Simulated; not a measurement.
# Zn4Pd2Pt8, r2SCAN: a self-consistent calculation at fixed positions

Program: an electronic-structure code (development build), plane waves with its own PAW datasets. The cell is a known structure type with other elements put in, at an estimated volume. It was generated, and needn't be a real material.

## Input

Lengths are in Å, energies in eV and positions fractional. Keys for the starting density, mixing and convergence are left out.

```yaml
crystal:
  lattice:
    - [0.0, 4.775598, 4.775598]
    - [4.775598, 0.0, 4.775598]
    - [4.775598, 4.775598, 0.0]
  atoms:
    - { symbol: Zn, position: [0.5, 0.5, 0.5] }
    - { symbol: Zn, position: [0.0, 0.5, 0.5] }
    - { symbol: Zn, position: [0.5, 0.5, 0.0] }
    - { symbol: Zn, position: [0.5, 0.0, 0.5] }
    - { symbol: Pd, position: [0.875, 0.875, 0.875] }
    - { symbol: Pd, position: [0.125, 0.125, 0.125] }
    - { symbol: Pt, position: [0.25, 0.25, 0.25] }
    - { symbol: Pt, position: [0.25, 0.75, 0.75] }
    - { symbol: Pt, position: [0.25, 0.25, 0.75] }
    - { symbol: Pt, position: [0.75, 0.25, 0.75] }
    - { symbol: Pt, position: [0.75, 0.25, 0.25] }
    - { symbol: Pt, position: [0.75, 0.75, 0.75] }
    - { symbol: Pt, position: [0.25, 0.75, 0.25] }
    - { symbol: Pt, position: [0.75, 0.75, 0.25] }
kpoints:
  mp_grid: { grid: [3, 3, 3], shift: [0.0, 0.0, 0.0] }
magnetization:
  spin_polarized: false
scf:
  occupations: { method: fermi_dirac }
  lower_state_search: "off"
hamiltonian:
  pseudopotentials: { kind: paw }
  xc: r2scan
basis:
  ecutwfc: 500
```

## Result

- Free energy: -127546.3422 eV per cell, -9110.4530 eV per atom (its zero depends on the PAW datasets)
- Energy extrapolated to zero smearing: -127546.2071 eV per cell
- Valence electrons: 228
- k-points at the start of the run: 4
- Spin: not polarised

Electrons near each atom are the smooth valence density's integral over a sphere (radii in Å: Zn 1.40, Pd 1.40, Pt 1.40). The spheres may overlap, only waves up to 11 Å⁻¹ are summed, and the values aren't ionic charges.

| Atom | Electrons |
|---|---|
| Zn 1 | 12.25 |
| Zn 2 | 12.25 |
| Zn 3 | 12.25 |
| Zn 4 | 12.25 |
| Pd 5 | 19.64 |
| Pd 6 | 19.64 |
| Pt 7 | 17.58 |
| Pt 8 | 17.58 |
| Pt 9 | 17.58 |
| Pt 10 | 17.58 |
| Pt 11 | 17.58 |
| Pt 12 | 17.58 |
| Pt 13 | 17.58 |
| Pt 14 | 17.58 |

Long-wave Fourier components of the smooth valence density, as its integral over the cell times exp(-iG·r), in electrons:

| h k l | d, Å | Re | Im |
|---|---|---|---|
| 0 0 1 | 5.514 | 0.79 | 0.00 |
| 0 1 0 | 5.514 | 0.79 | 0.00 |
| 1 0 0 | 5.514 | 0.79 | 0.00 |
| 1 1 1 | 5.514 | -0.79 | 0.00 |
| 0 1 -1 | 3.377 | 24.9 | 0.00 |
| 1 0 -1 | 3.377 | 24.9 | 0.00 |
| 1 1 2 | 3.377 | -24.9 | 0.00 |
| 1 -1 0 | 3.377 | 24.9 | 0.00 |
| 1 2 1 | 3.377 | -24.9 | 0.00 |
| 2 1 1 | 3.377 | -24.9 | 0.00 |
| 0 1 2 | 2.880 | -32.4 | 0.00 |
| 0 2 1 | 2.880 | -32.4 | 0.00 |
| 1 0 2 | 2.880 | -32.4 | 0.00 |
| 1 1 -1 | 2.880 | 32.4 | 0.00 |

This state isn't known to be the ground state.
